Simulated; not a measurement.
# Li2Co2F8, PBE: a self-consistent calculation at fixed positions

Program: an electronic-structure code (development build), plane waves with its own PAW datasets. The cell is strained, with displaced atoms. It was generated, and needn't be a real material.

## Input

Lengths are in Å, energies in eV and positions fractional. Keys for the starting density, mixing and convergence are left out.

```yaml
crystal:
  lattice:
    - [5.390296, 0.0235, -0.077484]
    - [0.020109, 4.392988, 0.063702]
    - [-2.32925, 0.05938, 4.982568]
  atoms:
    - { symbol: Li, position: [0.472132, 0.542123, 0.012684] }
    - { symbol: Li, position: [0.505349, 0.975923, 0.519828] }
    - { symbol: Co, position: [0.031431, 0.9772, 0.037013] }
    - { symbol: Co, position: [0.990352, 0.484248, 0.501285] }
    - { symbol: F, position: [0.849565, 0.805528, 0.674077] }
    - { symbol: F, position: [0.142738, 0.286383, 0.840331] }
    - { symbol: F, position: [0.107228, 0.22871, 0.296012] }
    - { symbol: F, position: [0.807803, 0.723913, 0.149285] }
    - { symbol: F, position: [0.308414, 0.693075, 0.614904] }
    - { symbol: F, position: [0.680336, 0.196261, 0.882879] }
    - { symbol: F, position: [0.669721, 0.257952, 0.385948] }
    - { symbol: F, position: [0.363522, 0.847677, 0.157242] }
kpoints:
  mp_grid: { grid: [4, 4, 4], shift: [0.0, 0.5, 0.5] }
magnetization:
  spin_polarized: false
scf:
  occupations: { method: fermi_dirac }
  lower_state_search: "off"
hamiltonian:
  pseudopotentials: { kind: paw }
  xc: pbe
basis:
  ecutwfc: 420
```

## Result

- Free energy: -17130.3400 eV per cell, -1427.5283 eV per atom (its zero depends on the PAW datasets)
- Energy extrapolated to zero smearing: -17130.2579 eV per cell
- Valence electrons: 96
- k-points at the start of the run: 32
- Spin: not polarised

Electrons near each atom are the smooth valence density's integral over a sphere (radii in Å: Li 1.40, Co 1.39, F 0.96). The spheres may overlap, only waves up to 11 Å⁻¹ are summed, and the values aren't ionic charges.

| Atom | Electrons |
|---|---|
| Li 1 | 3.94 |
| Li 2 | 4.33 |
| Co 3 | 18.12 |
| Co 4 | 17.46 |
| F 5 | 6.69 |
| F 6 | 6.71 |
| F 7 | 6.78 |
| F 8 | 6.69 |
| F 9 | 6.74 |
| F 10 | 6.67 |
| F 11 | 6.71 |
| F 12 | 6.81 |

Long-wave Fourier components of the smooth valence density, as its integral over the cell times exp(-iG·r), in electrons:

| h k l | d, Å | Re | Im |
|---|---|---|---|
| 0 0 1 | 4.947 | 0.68 | -4.34 |
| 1 0 0 | 4.849 | 26.9 | 0.57 |
| 1 0 -1 | 4.614 | -0.11 | -1.58 |
| 0 1 0 | 4.391 | 3.70 | 0.06 |
| 0 1 1 | 3.332 | 23.8 | -3.02 |
| 1 1 0 | 3.289 | -0.23 | -3.69 |
| 0 1 -1 | 3.238 | 24.1 | 6.16 |
| 1 -1 0 | 3.223 | -3.51 | 2.09 |
| 1 -1 -1 | 3.193 | 33.9 | -2.52 |
| 1 1 -1 | 3.169 | 31.9 | -0.59 |
| 1 0 1 | 2.889 | -0.81 | -2.99 |
| 1 0 -2 | 2.740 | 17.4 | 4.44 |
| 2 0 -1 | 2.691 | -0.20 | -0.94 |
| 0 0 2 | 2.474 | 13.9 | -7.04 |

This state isn't known to be the ground state.
